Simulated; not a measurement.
# Co4C2, a composed functional: a self-consistent calculation at fixed positions

Program: an electronic-structure code (development build), plane waves with its own PAW datasets. The cell is a known structure type with other elements put in, at an estimated volume. It was generated, and needn't be a real material.

## Input

Lengths are in Å, energies in eV and positions fractional. Keys for the starting density, mixing and convergence are left out.

```yaml
crystal:
  lattice:
    - [4.620826, 0.0, 0.0]
    - [0.0, 4.17949, 0.0]
    - [0.0, 0.0, 2.774257]
  atoms:
    - { symbol: Co, position: [0.65875, 0.25295, 0.0] }
    - { symbol: Co, position: [0.34125, 0.74705, 0.0] }
    - { symbol: Co, position: [0.15875, 0.24705, 0.5] }
    - { symbol: Co, position: [0.84125, 0.75295, 0.5] }
    - { symbol: C, position: [0.0, 0.0, 0.0] }
    - { symbol: C, position: [0.5, 0.5, 0.5] }
kpoints:
  mp_grid: { grid: [3, 3, 4], shift: [0, 0, 0] }
magnetization:
  spin_polarized: false
scf:
  occupations: { method: fermi_dirac, width: 0.0245 }
hamiltonian:
  pseudopotentials: { kind: paw }
  xc:
    exchange: pbe
    correlation: pbe
    exx: { coeff: 0.378, omega: 0.15 }
basis:
  ecutwfc: 420
```

## Result

The hybrid ran on the mesh above. Its free energy and density were then corrected to a 4×4×6 mesh, by adding the change that a PBE run showed between the two meshes.

- Free energy: -20988.7367 eV per cell, -3498.1228 eV per atom (its zero depends on the PAW datasets)
- Valence electrons: 76
- k-points at the start of the run: 12
- Spin: not polarised

Electrons near each atom are the smooth valence density's integral over a sphere (radii in Å: Co 1.39, C 1.06). The spheres may overlap, only waves up to 11 Å⁻¹ are summed, and the values aren't ionic charges.

| Atom | Electrons |
|---|---|
| Co 1 | 17.75 |
| Co 2 | 17.75 |
| Co 3 | 17.75 |
| Co 4 | 17.75 |
| C 5 | 4.25 |
| C 6 | 4.25 |

Long-wave Fourier components of the smooth valence density, as its integral over the cell times exp(-iG·r), in electrons:

| h k l | d, Å | Re | Im |
|---|---|---|---|
| 1 1 0 | 3.100 | 5.26 | 0.00 |
| 1 -1 0 | 3.100 | 5.26 | 0.00 |
| 1 0 1 | 2.378 | -20.5 | 0.00 |
| 1 0 -1 | 2.378 | -20.5 | 0.00 |
| 0 1 1 | 2.311 | 2.33 | 0.00 |
| 0 1 -1 | 2.311 | 2.33 | 0.00 |
| 2 0 0 | 2.310 | -14.5 | 0.00 |
| 0 2 0 | 2.090 | -37.2 | 0.00 |
| 1 1 1 | 2.067 | 33.2 | 0.00 |
| 1 1 -1 | 2.067 | 33.2 | 0.00 |
| 1 -1 1 | 2.067 | -33.2 | 0.00 |
| 1 -1 -1 | 2.067 | -33.2 | 0.00 |
| 2 1 0 | 2.022 | -35.3 | 0.00 |
| 2 -1 0 | 2.022 | 35.3 | 0.00 |

This state isn't known to be the ground state.
